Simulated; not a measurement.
# Mn2Cu2Li2, r2SCAN0: a self-consistent calculation at fixed positions

Program: an electronic-structure code (development build), plane waves with its own PAW datasets. The cell is a known structure type with other elements put in, at an estimated volume. It was generated, and needn't be a real material.

## Input

Lengths are in Å, energies in eV and positions fractional. Keys for the starting density, mixing and convergence are left out.

```yaml
crystal:
  lattice:
    - [4.028281, 0.0, 0.0]
    - [0.0, 4.028281, 0.0]
    - [0.0, 0.0, 5.838787]
  atoms:
    - { symbol: Mn, position: [0.0, 0.0, 0.0] }
    - { symbol: Mn, position: [0.5, 0.5, 0.0] }
    - { symbol: Cu, position: [0.0, 0.5, 0.758] }
    - { symbol: Cu, position: [0.5, 0.0, 0.242] }
    - { symbol: Li, position: [0.0, 0.0, 0.5] }
    - { symbol: Li, position: [0.5, 0.5, 0.5] }
kpoints:
  mp_grid: { grid: [3, 3, 2], shift: [0, 0, 0] }
magnetization:
  spin_polarized: false
scf:
  occupations: { method: gaussian, width: 0.122 }
hamiltonian:
  pseudopotentials: { kind: paw }
  xc: r2scan0
basis:
  ecutwfc: 500
```

## Result

The hybrid ran on the mesh above. Its free energy and density were then corrected to a 5×5×3 mesh, by adding the change that an r2SCAN run showed between the two meshes.

- Free energy: -21462.5907 eV per cell, -3577.0984 eV per atom (its zero depends on the PAW datasets)
- Valence electrons: 74
- k-points at the start of the run: 6
- Spin: not polarised

Electrons near each atom are the smooth valence density's integral over a sphere (radii in Å: Mn 1.40, Cu 1.40, Li 1.40). The spheres may overlap, only waves up to 11 Å⁻¹ are summed, and the values aren't ionic charges.

| Atom | Electrons |
|---|---|
| Mn 1 | 14.22 |
| Mn 2 | 14.22 |
| Cu 3 | 18.70 |
| Cu 4 | 18.70 |
| Li 5 | 2.75 |
| Li 6 | 2.75 |

Long-wave Fourier components of the smooth valence density, as its integral over the cell times exp(-iG·r), in electrons:

| h k l | d, Å | Re | Im |
|---|---|---|---|
| 0 0 1 | 5.839 | 23.7 | 0.00 |
| 0 1 1 | 3.316 | 0.00 | -30.3 |
| 0 1 -1 | 3.316 | 0.00 | 30.3 |
| 1 0 1 | 3.316 | 0.00 | 30.3 |
| 1 0 -1 | 3.316 | 0.00 | -30.3 |
| 0 0 2 | 2.919 | -5.30 | 0.00 |
| 1 1 0 | 2.848 | -4.94 | 0.00 |
| 1 -1 0 | 2.848 | -4.94 | 0.00 |
| 1 1 1 | 2.560 | 13.8 | 0.00 |
| 1 1 -1 | 2.560 | 13.8 | 0.00 |
| 1 -1 1 | 2.560 | 13.8 | 0.00 |
| 1 -1 -1 | 2.560 | 13.8 | 0.00 |
| 0 1 2 | 2.364 | 0.00 | -2.68 |
| 0 1 -2 | 2.364 | 0.00 | 2.68 |

This state isn't known to be the ground state.
